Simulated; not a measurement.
# Ni2P4, PBE: a self-consistent calculation at fixed positions

Program: an electronic-structure code (development build), plane waves with its own PAW datasets. The cell is strained, with displaced atoms. It was generated, and needn't be a real material.

## Input

Lengths are in Å, energies in eV and positions fractional. Keys for the starting density, mixing and convergence are left out.

```yaml
crystal:
  lattice:
    - [3.12108, 2.853715, 0.145938]
    - [3.11015, -2.841326, 0.00274]
    - [2.610954, -0.11944, -4.846772]
  atoms:
    - { symbol: Ni, position: [0.494545, 0.968118, 0.029785] }
    - { symbol: Ni, position: [0.975936, 0.531823, 0.505117] }
    - { symbol: P, position: [0.304659, 0.040537, 0.685523] }
    - { symbol: P, position: [0.936222, 0.667561, 0.806147] }
    - { symbol: P, position: [0.70895, 0.928219, 0.319538] }
    - { symbol: P, position: [0.095259, 0.329437, 0.149502] }
kpoints:
  mp_grid: { grid: [5, 5, 4], shift: [0.0, 0.0, 0.5] }
magnetization:
  spin_polarized: false
scf:
  occupations: { method: methfessel_paxton, width: 0.0156 }
  lower_state_search: "off"
hamiltonian:
  pseudopotentials: { kind: paw }
  xc: pbe
basis:
  ecutwfc: 420
```

## Result

- Free energy: -14702.9405 eV per cell, -2450.4901 eV per atom (its zero depends on the PAW datasets)
- Energy extrapolated to zero smearing: -14702.9405 eV per cell
- Valence electrons: 56
- k-points at the start of the run: 50
- Spin: not polarised

Electrons near each atom are the smooth valence density's integral over a sphere (radii in Å: Ni 1.38, P 1.39). The spheres may overlap, only waves up to 11 Å⁻¹ are summed, and the values aren't ionic charges.

| Atom | Electrons |
|---|---|
| Ni 1 | 18.20 |
| Ni 2 | 18.47 |
| P 3 | 4.88 |
| P 4 | 5.56 |
| P 5 | 5.30 |
| P 6 | 4.91 |

Long-wave Fourier components of the smooth valence density, as its integral over the cell times exp(-iG·r), in electrons:

| h k l | d, Å | Re | Im |
|---|---|---|---|
| 0 0 1 | 4.903 | 0.13 | -1.98 |
| 1 0 0 | 4.029 | 3.06 | 1.38 |
| 0 1 0 | 3.922 | 2.41 | 6.52 |
| 0 1 1 | 3.788 | 24.1 | -4.11 |
| 1 0 1 | 3.688 | -24.5 | 0.25 |
| 1 1 1 | 3.092 | 0.35 | -1.80 |
| 1 -1 0 | 2.845 | -25.4 | -2.48 |
| 1 1 0 | 2.777 | -30.1 | -2.24 |
| 1 0 -1 | 2.743 | -25.4 | -5.77 |
| 0 1 -1 | 2.640 | 24.0 | 2.27 |
| 0 1 2 | 2.519 | -2.64 | 0.71 |
| 1 -1 -1 | 2.516 | -4.85 | 5.16 |
| 1 1 2 | 2.478 | -24.7 | 3.17 |
| 0 0 2 | 2.451 | 21.0 | -5.52 |

This state isn't known to be the ground state.
